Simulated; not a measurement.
# Au2Tm2Sn2, PBE: a self-consistent calculation at fixed positions

Program: an electronic-structure code (development build), plane waves with its own PAW datasets. The cell matches entry 1510303 of the Crystallography Open Database, at 1.042 times its volume per atom.

## Input

Lengths are in Å, energies in eV and positions fractional. Keys for the starting density, mixing and convergence are left out.

```yaml
crystal:
  lattice:
    - [0.0, 6.68185483, 6.68185483]
    - [3.34092741, 0.0, 3.34092741]
    - [3.34092741, 3.34092741, 0.0]
  atoms:
    - { symbol: Au, position: [0.125, 0.25, 0.25] }
    - { symbol: Au, position: [0.625, 0.25, 0.25] }
    - { symbol: Tm, position: [0.25, 0.5, 0.5] }
    - { symbol: Tm, position: [0.75, 0.5, 0.5] }
    - { symbol: Sn, position: [0.0, 0.0, 0.0] }
    - { symbol: Sn, position: [0.5, 0.0, 0.0] }
kpoints:
  mp_grid: { grid: [3, 5, 5], shift: [0.0, 0.5, 0.5] }
magnetization:
  spin_polarized: true
scf:
  occupations: { method: fermi_dirac }
hamiltonian:
  pseudopotentials: { kind: paw }
  xc: pbe
basis:
  ecutwfc: 420
```

## Result

- Free energy: -64174.8077 eV per cell, -10695.8013 eV per atom (its zero depends on the PAW datasets)
- Energy extrapolated to zero smearing: -64174.5577 eV per cell
- Valence electrons: 112
- k-points at the start of the run: 24
- Spin: collinear
- Total spin moment of the cell: about 3.0 μB

Electrons near each atom are the smooth valence density's integral over a sphere (radii in Å: Au 1.40, Tm 1.40, Sn 1.40). The spheres may overlap, only waves up to 11 Å⁻¹ are summed, and the values aren't ionic charges. The spin moments are the program's own, from other spheres that don't overlap.

| Atom | Electrons | Spin moment, μB |
|---|---|---|
| Au 1 | 18.02 | 0.01 |
| Au 2 | 18.02 | 0.01 |
| Tm 3 | 20.87 | 1.46 |
| Tm 4 | 20.87 | 1.46 |
| Sn 5 | 12.30 | 0.01 |
| Sn 6 | 12.30 | 0.01 |

Long-wave Fourier components of the smooth valence density, as its integral over the cell times exp(-iG·r), in electrons:

| h k l | d, Å | Re | Im |
|---|---|---|---|
| 2 0 0 | 3.858 | -15.9 | -28.1 |
| 2 1 1 | 3.858 | -15.9 | 28.1 |
| 0 0 1 | 3.858 | -15.9 | -28.1 |
| 0 1 0 | 3.858 | -15.9 | -28.1 |
| 2 0 1 | 3.341 | 25.5 | 0.00 |
| 0 1 1 | 3.341 | 25.5 | 0.00 |
| 2 1 0 | 3.341 | 25.5 | 0.00 |
| 2 -1 0 | 2.362 | 57.5 | 0.00 |
| 4 1 1 | 2.362 | 57.5 | 0.00 |
| 2 0 -1 | 2.362 | 57.5 | 0.00 |
| 2 1 2 | 2.362 | 57.5 | 0.00 |
| 2 2 1 | 2.362 | 57.5 | 0.00 |
| 0 1 -1 | 2.362 | 57.5 | 0.00 |
| 2 -1 -1 | 2.015 | -12.9 | 14.0 |

A later search on this cell and these settings reached a state 1.2 meV per atom lower, so the state above isn't the ground state. An open f shell has many self-consistent states, and a run often ends in a higher one.
